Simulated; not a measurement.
# CaAu2, PBE: a self-consistent calculation at fixed positions

Program: an electronic-structure code (development build), plane waves with its own PAW datasets. The cell is a known structure type with other elements put in, at an estimated volume. It was generated, and needn't be a real material.

## Input

Lengths are in Å, energies in eV and positions fractional. Keys for the starting density, mixing and convergence are left out.

```yaml
crystal:
  lattice:
    - [0.0, 3.110725, 3.110725]
    - [3.110725, 0.0, 3.110725]
    - [3.110725, 3.110725, 0.0]
  atoms:
    - { symbol: Ca, position: [0.0, 0.0, 0.0] }
    - { symbol: Au, position: [0.25, 0.25, 0.25] }
    - { symbol: Au, position: [0.75, 0.75, 0.75] }
kpoints:
  mp_grid: { grid: [5, 5, 5], shift: [0.0, 0.0, 0.0] }
magnetization:
  spin_polarized: false
scf:
  occupations: { method: fermi_dirac }
  lower_state_search: "off"
hamiltonian:
  pseudopotentials: { kind: paw }
  xc: pbe
basis:
  ecutwfc: 420
```

## Result

- Free energy: -28115.6744 eV per cell, -9371.8915 eV per atom (its zero depends on the PAW datasets)
- Energy extrapolated to zero smearing: -28115.6710 eV per cell
- Valence electrons: 48
- k-points at the start of the run: 10
- Spin: not polarised

Electrons near each atom are the smooth valence density's integral over a sphere (radii in Å: Ca 1.40, Au 1.40). The spheres may overlap, only waves up to 11 Å⁻¹ are summed, and the values aren't ionic charges.

| Atom | Electrons |
|---|---|
| Ca 1 | 9.01 |
| Au 2 | 17.97 |
| Au 3 | 17.97 |

Long-wave Fourier components of the smooth valence density, as its integral over the cell times exp(-iG·r), in electrons:

| h k l | d, Å | Re | Im |
|---|---|---|---|
| 0 1 0 | 3.592 | 6.47 | 0.00 |
| 1 0 0 | 3.592 | 6.47 | 0.00 |
| 0 0 1 | 3.592 | 6.47 | 0.00 |
| 1 1 1 | 3.592 | 6.47 | 0.00 |
| 0 1 1 | 3.111 | -18.4 | 0.00 |
| 1 0 1 | 3.111 | -18.4 | 0.00 |
| 1 1 0 | 3.111 | -18.4 | 0.00 |
| 0 1 -1 | 2.200 | 20.5 | 0.00 |
| 1 0 -1 | 2.200 | 20.5 | 0.00 |
| 1 2 1 | 2.200 | 20.5 | 0.00 |
| 1 -1 0 | 2.200 | 20.5 | 0.00 |
| 2 1 1 | 2.200 | 20.5 | 0.00 |
| 1 1 2 | 2.200 | 20.5 | 0.00 |
| 0 2 1 | 1.876 | 3.19 | 0.00 |

This state isn't known to be the ground state.
